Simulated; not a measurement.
# Cu2F4, a composed functional: a self-consistent calculation at fixed positions

Program: an electronic-structure code (development build), plane waves with its own PAW datasets. The cell matches entry 9009094 of the Crystallography Open Database, at 0.986 times its volume per atom.

## Input

Lengths are in Å, energies in eV and positions fractional. Keys for the starting density, mixing and convergence are left out.

```yaml
crystal:
  lattice:
    - [4.56828601, 0.0, 0.0]
    - [0.0, 4.51852254, 0.0]
    - [-0.38379574, 0.0, 3.28193032]
  atoms:
    - { symbol: Cu, position: [0.0, 0.0, 0.0] }
    - { symbol: Cu, position: [0.5, 0.5, 0.5] }
    - { symbol: F, position: [0.3, 0.3, 0.044] }
    - { symbol: F, position: [0.2, 0.8, 0.456] }
    - { symbol: F, position: [0.7, 0.7, 0.956] }
    - { symbol: F, position: [0.8, 0.2, 0.544] }
kpoints:
  mp_grid: { grid: [4, 4, 6], shift: [0.0, 0.0, 0.0] }
magnetization:
  spin_polarized: false
scf:
  occupations: { method: fermi_dirac }
  lower_state_search: "off"
hamiltonian:
  pseudopotentials: { kind: paw }
  xc:
    exchange: { pbe: { weight: 1.0, kappa: 1.23, mu: 0.1132 } }
    correlation: lyp
basis:
  ecutwfc: 420
```

## Result

- Free energy: -16355.4433 eV per cell, -2725.9072 eV per atom (its zero depends on the PAW datasets)
- Energy extrapolated to zero smearing: -16355.3714 eV per cell
- Valence electrons: 66
- k-points at the start of the run: 42
- Spin: not polarised

Electrons near each atom are the smooth valence density's integral over a sphere (radii in Å: Cu 1.40, F 0.96). The spheres may overlap, only waves up to 11 Å⁻¹ are summed, and the values aren't ionic charges.

| Atom | Electrons |
|---|---|
| Cu 1 | 18.99 |
| Cu 2 | 18.99 |
| F 3 | 6.70 |
| F 4 | 6.70 |
| F 5 | 6.70 |
| F 6 | 6.70 |

Long-wave Fourier components of the smooth valence density, as its integral over the cell times exp(-iG·r), in electrons:

| h k l | d, Å | Re | Im |
|---|---|---|---|
| 1 1 0 | 3.202 | 31.6 | 0.00 |
| 1 -1 0 | 3.202 | 31.6 | 0.00 |
| 1 0 -1 | 2.819 | 27.2 | 0.00 |
| 0 1 1 | 2.655 | 21.2 | 0.00 |
| 0 1 -1 | 2.655 | 21.2 | 0.00 |
| 1 0 1 | 2.524 | 15.7 | 0.00 |
| 1 1 -1 | 2.392 | -17.8 | 0.00 |
| 1 -1 -1 | 2.392 | 17.8 | 0.00 |
| 2 0 0 | 2.269 | 10.4 | 0.00 |
| 0 2 0 | 2.259 | 10.4 | 0.00 |
| 1 1 1 | 2.203 | -13.8 | 0.00 |
| 1 -1 1 | 2.203 | 13.8 | 0.00 |
| 2 1 0 | 2.027 | 9.06 | 0.00 |
| 2 -1 0 | 2.027 | -9.06 | 0.00 |

This state isn't known to be the ground state.
